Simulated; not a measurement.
# SrVO3, PBE: a self-consistent calculation at fixed positions

Program: an electronic-structure code (development build), plane waves with its own PAW datasets. The cell is a slab in vacuum. It was generated, and needn't be a real material.

## Input

Lengths are in Å, energies in eV and positions fractional. Keys for the starting density, mixing and convergence are left out.

```yaml
crystal:
  lattice:
    - [5.506845, 0.0, 0.0]
    - [2.51954, 4.837748, 0.0]
    - [0.0, 0.0, 15.090995]
  atoms:
    - { symbol: Sr, position: [0.290302, 0.208769, 0.10144] }
    - { symbol: V, position: [0.947351, 0.900826, 0.036812] }
    - { symbol: O, position: [0.748297, 0.754404, 0.116077] }
    - { symbol: O, position: [0.742088, 0.26463, 0.116969] }
    - { symbol: O, position: [0.243708, 0.782612, 0.107772] }
kpoints:
  mp_grid: { grid: [4, 4, 1], shift: [0.5, 0.5, 0.0] }
magnetization:
  spin_polarized: false
scf:
  occupations: { method: fermi_dirac }
  lower_state_search: "off"
hamiltonian:
  pseudopotentials: { kind: paw }
  xc: pbe
basis:
  ecutwfc: 420
```

## Result

- Free energy: -8156.6186 eV per cell, -1631.3237 eV per atom (its zero depends on the PAW datasets)
- Energy extrapolated to zero smearing: -8156.5266 eV per cell
- Valence electrons: 41
- k-points at the start of the run: 8
- Spin: not polarised

Electrons near each atom are the smooth valence density's integral over a sphere (radii in Å: Sr 1.40, V 1.40, O 0.95). The spheres may overlap, only waves up to 11 Å⁻¹ are summed, and the values aren't ionic charges.

| Atom | Electrons |
|---|---|
| Sr 1 | 7.98 |
| V 2 | 12.37 |
| O 3 | 5.41 |
| O 4 | 5.39 |
| O 5 | 5.54 |

Long-wave Fourier components of the smooth valence density, as its integral over the cell times exp(-iG·r), in electrons:

| h k l | d, Å | Re | Im |
|---|---|---|---|
| 0 0 1 | 15.091 | 33.5 | -20.4 |
| 0 0 2 | 7.545 | 15.4 | -30.8 |
| 0 0 3 | 5.030 | -3.26 | -27.6 |
| 1 0 0 | 4.884 | 8.06 | 2.48 |
| 0 1 0 | 4.838 | 10.9 | 4.97 |
| 1 1 0 | 4.686 | 4.79 | 7.28 |
| 1 0 1 | 4.647 | 8.94 | 0.83 |
| 1 0 -1 | 4.647 | 7.10 | 3.19 |
| 0 1 1 | 4.607 | 10.9 | 1.45 |
| 0 1 -1 | 4.607 | 9.12 | 8.28 |
| 1 1 1 | 4.475 | 5.91 | 6.27 |
| 1 1 -1 | 4.475 | 3.41 | 8.04 |
| 1 0 2 | 4.100 | 8.83 | -1.51 |
| 1 0 -2 | 4.100 | 6.69 | 3.61 |

This state isn't known to be the ground state.
